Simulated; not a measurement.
# O8RhW2Li2, a composed functional: a self-consistent calculation at fixed positions

Program: an electronic-structure code (development build), plane waves with its own PAW datasets. The cell is a known structure type with other elements put in, then strained and with its atoms displaced. It was generated, and needn't be a real material.

## Input

Lengths are in Å, energies in eV and positions fractional. Keys for the starting density, mixing and convergence are left out.

```yaml
crystal:
  lattice:
    - [4.82886, 0.211029, 0.073251]
    - [2.597248, 5.518465, 0.129698]
    - [0.029269, 2.458793, 5.577076]
  atoms:
    - { symbol: O, position: [0.031384, 0.236391, 0.924037] }
    - { symbol: O, position: [0.967473, 0.769983, 0.072672] }
    - { symbol: Rh, position: [0.496519, 0.996608, 0.002837] }
    - { symbol: W, position: [0.72691, 0.534222, 0.671338] }
    - { symbol: W, position: [0.269091, 0.461309, 0.333741] }
    - { symbol: O, position: [0.561687, 0.268434, 0.665397] }
    - { symbol: O, position: [0.439214, 0.734427, 0.333657] }
    - { symbol: O, position: [0.937306, 0.744935, 0.537521] }
    - { symbol: O, position: [0.031145, 0.271872, 0.45961] }
    - { symbol: O, position: [0.489764, 0.74977, 0.807259] }
    - { symbol: O, position: [0.515982, 0.258207, 0.189947] }
    - { symbol: Li, position: [0.971106, 0.068029, 0.242353] }
    - { symbol: Li, position: [0.011377, 0.929991, 0.74581] }
kpoints:
  mp_grid: { grid: [4, 4, 3], shift: [0.5, 0.5, 0.5] }
magnetization:
  spin_polarized: false
scf:
  occupations: { method: fermi_dirac }
  lower_state_search: "off"
hamiltonian:
  pseudopotentials: { kind: paw }
  xc:
    exchange: { pbe: { weight: 1.0, kappa: 0.78, mu: 0.1235 } }
    correlation: { pbe: { weight: 1.0, beta: 0.0559 } }
basis:
  ecutwfc: 420
```

## Result

- Free energy: -31721.9306 eV per cell, -2440.1485 eV per atom (its zero depends on the PAW datasets)
- Energy extrapolated to zero smearing: -31721.8691 eV per cell
- Valence electrons: 99
- k-points at the start of the run: 24
- Spin: not polarised

Electrons near each atom are the smooth valence density's integral over a sphere (radii in Å: O 0.95, Rh 1.40, W 1.40, Li 1.40). The spheres may overlap, only waves up to 11 Å⁻¹ are summed, and the values aren't ionic charges.

| Atom | Electrons |
|---|---|
| O 1 | 5.78 |
| O 2 | 5.75 |
| Rh 3 | 16.29 |
| W 4 | 13.35 |
| W 5 | 13.20 |
| O 6 | 5.67 |
| O 7 | 5.66 |
| O 8 | 5.64 |
| O 9 | 5.64 |
| O 10 | 5.74 |
| O 11 | 5.74 |
| Li 12 | 3.53 |
| Li 13 | 3.44 |

Long-wave Fourier components of the smooth valence density, as its integral over the cell times exp(-iG·r), in electrons:

| h k l | d, Å | Re | Im |
|---|---|---|---|
| 0 0 1 | 5.534 | 1.30 | -0.06 |
| 0 1 0 | 4.907 | -3.28 | 0.12 |
| 0 1 1 | 4.799 | 21.4 | 0.07 |
| 1 1 0 | 4.449 | -9.87 | -0.64 |
| 1 0 0 | 4.213 | -11.1 | 1.17 |
| 1 1 1 | 3.849 | 7.30 | -0.47 |
| 1 0 -1 | 3.678 | 6.18 | -0.80 |
| 1 1 -1 | 3.180 | -25.1 | -0.48 |
| 1 0 1 | 3.100 | -23.6 | -0.79 |
| 0 1 -1 | 3.087 | 23.0 | 0.39 |
| 0 1 2 | 3.007 | 15.4 | -0.65 |
| 1 2 1 | 2.962 | -23.3 | -0.98 |
| 1 2 0 | 2.797 | -3.75 | -0.65 |
| 0 0 2 | 2.767 | 1.56 | -0.30 |

This state isn't known to be the ground state.
